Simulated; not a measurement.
# In5YbRh, PBE with spin-orbit coupling: a self-consistent calculation at fixed positions

Program: an electronic-structure code (development build), plane waves with its own PAW datasets. The cell is strained, with displaced atoms. It was generated, and needn't be a real material.

## Input

Lengths are in Å, energies in eV and positions fractional. Keys for the starting density, mixing and convergence are left out.

```yaml
crystal:
  lattice:
    - [4.643163, -0.006528, 0.008609]
    - [-0.006528, 4.588995, -0.020187]
    - [0.013943, -0.032693, 7.52303]
  atoms:
    - { symbol: In, position: [0.581021, 0.427464, 0.008095] }
    - { symbol: Yb, position: [0.966666, 0.966672, 0.006154] }
    - { symbol: Rh, position: [0.037413, 0.082257, 0.474102] }
    - { symbol: In, position: [0.587237, 0.969337, 0.297372] }
    - { symbol: In, position: [0.96738, 0.485129, 0.269699] }
    - { symbol: In, position: [0.560362, 0.10442, 0.694786] }
    - { symbol: In, position: [0.024165, 0.5563, 0.70839] }
kpoints:
  mp_grid: { grid: [4, 4, 3], shift: [0.0, 0.5, 0.0] }
magnetization:
  noncollinear: true
  spin_orbit: true
scf:
  occupations: { method: gaussian, width: 0.1735 }
hamiltonian:
  pseudopotentials: { kind: paw_fr }
  xc: pbe
basis:
  ecutwfc: 420
```

## Result

- Free energy: -48214.4925 eV per cell, -6887.7846 eV per atom (its zero depends on the PAW datasets)
- Energy extrapolated to zero smearing: -48214.4605 eV per cell
- Valence electrons: 106
- k-points at the start of the run: 24
- Spin: spinor wavefunctions, with every site's spin moment under 0.01 μB

Electrons near each atom are the smooth valence density's integral over a sphere (radii in Å: In 1.40, Yb 1.40, Rh 1.40). The spheres may overlap, only waves up to 11 Å⁻¹ are summed, and the values aren't ionic charges.

| Atom | Electrons |
|---|---|
| In 1 | 11.67 |
| Yb 2 | 22.21 |
| Rh 3 | 16.35 |
| In 4 | 11.65 |
| In 5 | 11.73 |
| In 6 | 11.52 |
| In 7 | 11.49 |

Long-wave Fourier components of the smooth valence density, as its integral over the cell times exp(-iG·r), in electrons:

| h k l | d, Å | Re | Im |
|---|---|---|---|
| 0 0 1 | 7.523 | 6.52 | -4.51 |
| 1 0 0 | 4.643 | 26.2 | 15.3 |
| 0 1 0 | 4.589 | 21.0 | -8.78 |
| 1 0 1 | 3.958 | 4.10 | 5.99 |
| 1 0 -1 | 3.945 | -4.86 | 12.1 |
| 0 1 -1 | 3.933 | -4.69 | 10.0 |
| 0 1 1 | 3.902 | -0.84 | 3.71 |
| 0 0 2 | 3.761 | 8.52 | -1.28 |
| 1 -1 0 | 3.268 | 3.00 | -2.64 |
| 1 1 0 | 3.259 | 5.59 | 10.1 |
| 1 -1 1 | 3.007 | 25.0 | -13.3 |
| 1 1 -1 | 2.995 | 30.9 | 8.21 |
| 1 -1 -1 | 2.988 | 9.70 | -5.71 |
| 1 1 1 | 2.987 | 10.4 | 11.6 |

This state isn't known to be the ground state.
